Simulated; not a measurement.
# BiY, a composed functional: a self-consistent calculation at fixed positions

Program: an electronic-structure code (development build), plane waves with its own PAW datasets. The cell is a known structure type with other elements put in, at an estimated volume. It was generated, and needn't be a real material.

## Input

Lengths are in Å, energies in eV and positions fractional. Keys for the starting density, mixing and convergence are left out.

```yaml
crystal:
  lattice:
    - [0.0, 3.103218, 3.103218]
    - [3.103218, 0.0, 3.103218]
    - [3.103218, 3.103218, 0.0]
  atoms:
    - { symbol: Bi, position: [0.5, 0.5, 0.5] }
    - { symbol: "Y", position: [0.0, 0.0, 0.0] }
kpoints:
  mp_grid: { grid: [5, 5, 5], shift: [0.0, 0.0, 0.0] }
magnetization:
  spin_polarized: false
scf:
  occupations: { method: fermi_dirac, width: 0.1276 }
  lower_state_search: "off"
hamiltonian:
  pseudopotentials: { kind: paw }
  xc: { exchange: r2scan, correlation: pbe }
basis:
  ecutwfc: 500
```

## Result

- Free energy: -16270.7905 eV per cell, -8135.3952 eV per atom (its zero depends on the PAW datasets)
- Energy extrapolated to zero smearing: -16270.7840 eV per cell
- Valence electrons: 26
- k-points at the start of the run: 10
- Spin: not polarised

Electrons near each atom are the smooth valence density's integral over a sphere (radii in Å: Bi 1.40, Y 1.40). The spheres may overlap, only waves up to 11 Å⁻¹ are summed, and the values aren't ionic charges.

| Atom | Electrons |
|---|---|
| Bi 1 | 13.16 |
| Y 2 | 8.80 |

Long-wave Fourier components of the smooth valence density, as its integral over the cell times exp(-iG·r), in electrons:

| h k l | d, Å | Re | Im |
|---|---|---|---|
| 0 0 1 | 3.583 | -3.26 | 0.00 |
| 0 1 0 | 3.583 | -3.26 | 0.00 |
| 1 0 0 | 3.583 | -3.26 | 0.00 |
| 1 1 1 | 3.583 | -3.26 | 0.00 |
| 0 1 1 | 3.103 | 13.6 | 0.00 |
| 1 0 1 | 3.103 | 13.6 | 0.00 |
| 1 1 0 | 3.103 | 13.6 | 0.00 |
| 1 2 1 | 2.194 | 8.46 | 0.00 |
| 2 1 1 | 2.194 | 8.46 | 0.00 |
| 0 1 -1 | 2.194 | 8.46 | 0.00 |
| 1 0 -1 | 2.194 | 8.46 | 0.00 |
| 1 1 2 | 2.194 | 8.46 | 0.00 |
| 1 -1 0 | 2.194 | 8.46 | 0.00 |
| 0 1 2 | 1.871 | -1.22 | 0.00 |

This state isn't known to be the ground state.
